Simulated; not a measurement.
# PdGa2Ag2, r2SCAN: a self-consistent calculation at fixed positions

Program: an electronic-structure code (development build), plane waves with its own PAW datasets. The cell is a known structure type with other elements put in, at an estimated volume. It was generated, and needn't be a real material.

## Input

Lengths are in Å, energies in eV and positions fractional. Keys for the starting density, mixing and convergence are left out.

```yaml
crystal:
  lattice:
    - [0.0, 3.296921, 0.0]
    - [4.992709, 0.0, 0.0]
    - [2.496354, 1.648461, -5.424119]
  atoms:
    - { symbol: Pd, position: [0.0, 0.0, 0.0] }
    - { symbol: Ga, position: [0.3627, 0.8627, 0.2746] }
    - { symbol: Ga, position: [0.6373, 0.1373, 0.7254] }
    - { symbol: Ag, position: [0.35758, 0.35758, 0.28484] }
    - { symbol: Ag, position: [0.64242, 0.64242, 0.71516] }
kpoints:
  mp_grid: { grid: [6, 4, 4], shift: [0.5, 0.0, 0.0] }
magnetization:
  spin_polarized: false
scf:
  occupations: { method: fermi_dirac }
  lower_state_search: "off"
hamiltonian:
  pseudopotentials: { kind: paw }
  xc: r2scan
basis:
  ecutwfc: 500
```

## Result

- Free energy: -29771.9264 eV per cell, -5954.3853 eV per atom (its zero depends on the PAW datasets)
- Energy extrapolated to zero smearing: -29771.8955 eV per cell
- Valence electrons: 82
- k-points at the start of the run: 30
- Spin: not polarised

Electrons near each atom are the smooth valence density's integral over a sphere (radii in Å: Pd 1.40, Ga 1.40, Ag 1.40). The spheres may overlap, only waves up to 11 Å⁻¹ are summed, and the values aren't ionic charges.

| Atom | Electrons |
|---|---|
| Pd 1 | 17.86 |
| Ga 2 | 12.59 |
| Ga 3 | 12.59 |
| Ag 4 | 18.05 |
| Ag 5 | 18.05 |

Long-wave Fourier components of the smooth valence density, as its integral over the cell times exp(-iG·r), in electrons:

| h k l | d, Å | Re | Im |
|---|---|---|---|
| 0 0 1 | 5.424 | 4.92 | 0.00 |
| 0 1 0 | 4.535 | 9.19 | 0.00 |
| 0 1 1 | 4.535 | 9.19 | 0.00 |
| 1 0 0 | 3.155 | -16.3 | 0.00 |
| 1 0 1 | 3.155 | -16.3 | 0.00 |
| 0 1 -1 | 2.929 | 18.5 | 0.00 |
| 0 1 2 | 2.929 | 18.5 | 0.00 |
| 1 -1 0 | 2.751 | 17.2 | 0.00 |
| 1 1 1 | 2.751 | 17.2 | 0.00 |
| 0 0 2 | 2.712 | -26.7 | 0.00 |
| 0 2 1 | 2.496 | 47.6 | 0.00 |
| 1 1 0 | 2.454 | 7.45 | 0.00 |
| 1 -1 1 | 2.454 | 7.44 | 0.00 |
| 1 -1 -1 | 2.454 | 7.45 | 0.00 |

This state isn't known to be the ground state.
